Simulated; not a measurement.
# Ir2LiO6Ag3, a composed functional: a self-consistent calculation at fixed positions

Program: an electronic-structure code (development build), plane waves with its own PAW datasets. The cell is strained, with displaced atoms. It was generated, and needn't be a real material.

## Input

Lengths are in Å, energies in eV and positions fractional. Keys for the starting density, mixing and convergence are left out.

```yaml
crystal:
  lattice:
    - [2.739422, 4.720318, 0.020494]
    - [2.675866, -4.683598, -0.010127]
    - [1.831075, -0.008413, -6.356491]
  atoms:
    - { symbol: Ir, position: [0.333814, 0.658658, 0.990423] }
    - { symbol: Ir, position: [0.660302, 0.343699, 0.002802] }
    - { symbol: Li, position: [0.999525, 0.997712, 0.003723] }
    - { symbol: O, position: [0.424449, 0.430455, 0.823555] }
    - { symbol: O, position: [0.557546, 0.593481, 0.188362] }
    - { symbol: O, position: [0.75046, 0.068254, 0.821042] }
    - { symbol: O, position: [0.912607, 0.254944, 0.177523] }
    - { symbol: O, position: [0.272444, 0.924921, 0.156417] }
    - { symbol: O, position: [0.047311, 0.71174, 0.839147] }
    - { symbol: Ag, position: [0.817724, 0.162279, 0.489164] }
    - { symbol: Ag, position: [0.158556, 0.825075, 0.514204] }
    - { symbol: Ag, position: [0.49733, 0.489176, 0.507761] }
kpoints:
  mp_grid: { grid: [4, 4, 3], shift: [0.5, 0.5, 0.0] }
magnetization:
  spin_polarized: false
scf:
  occupations: { method: fermi_dirac, width: 0.0521 }
  lower_state_search: "off"
hamiltonian:
  pseudopotentials: { kind: paw }
  xc: { exchange: { rpbe: 0.59, slater: 0.41 }, correlation: pbesol }
basis:
  ecutwfc: 420
```

## Result

- Free energy: -49768.4262 eV per cell, -4147.3688 eV per atom (its zero depends on the PAW datasets)
- Energy extrapolated to zero smearing: -49768.3738 eV per cell
- Valence electrons: 130
- k-points at the start of the run: 24
- Spin: not polarised

Electrons near each atom are the smooth valence density's integral over a sphere (radii in Å: Ir 1.40, Li 1.40, O 0.95, Ag 1.40). The spheres may overlap, only waves up to 11 Å⁻¹ are summed, and the values aren't ionic charges.

| Atom | Electrons |
|---|---|
| Ir 1 | 16.11 |
| Ir 2 | 15.97 |
| Li 3 | 3.20 |
| O 4 | 5.69 |
| O 5 | 5.61 |
| O 6 | 5.51 |
| O 7 | 5.59 |
| O 8 | 5.57 |
| O 9 | 5.63 |
| Ag 10 | 18.14 |
| Ag 11 | 17.98 |
| Ag 12 | 18.14 |

Long-wave Fourier components of the smooth valence density, as its integral over the cell times exp(-iG·r), in electrons:

| h k l | d, Å | Re | Im |
|---|---|---|---|
| 0 0 1 | 6.360 | -3.47 | 1.67 |
| 1 -1 0 | 4.702 | -10.5 | 0.04 |
| 1 0 0 | 4.583 | -12.7 | 1.35 |
| 0 1 0 | 4.526 | -13.3 | 0.43 |
| 1 0 1 | 4.229 | -8.29 | -1.16 |
| 0 1 1 | 4.199 | -14.2 | -0.24 |
| 1 -1 -1 | 3.792 | -9.96 | -0.36 |
| 1 -1 1 | 3.769 | -6.17 | 1.79 |
| 1 0 -1 | 3.357 | -9.55 | -1.89 |
| 0 1 -1 | 3.327 | -6.46 | 2.78 |
| 0 0 2 | 3.180 | 46.0 | -0.78 |
| 1 0 2 | 2.966 | -11.3 | 0.17 |
| 0 1 2 | 2.961 | -6.29 | -1.17 |
| 2 -1 0 | 2.703 | -36.2 | -2.67 |

This state isn't known to be the ground state.
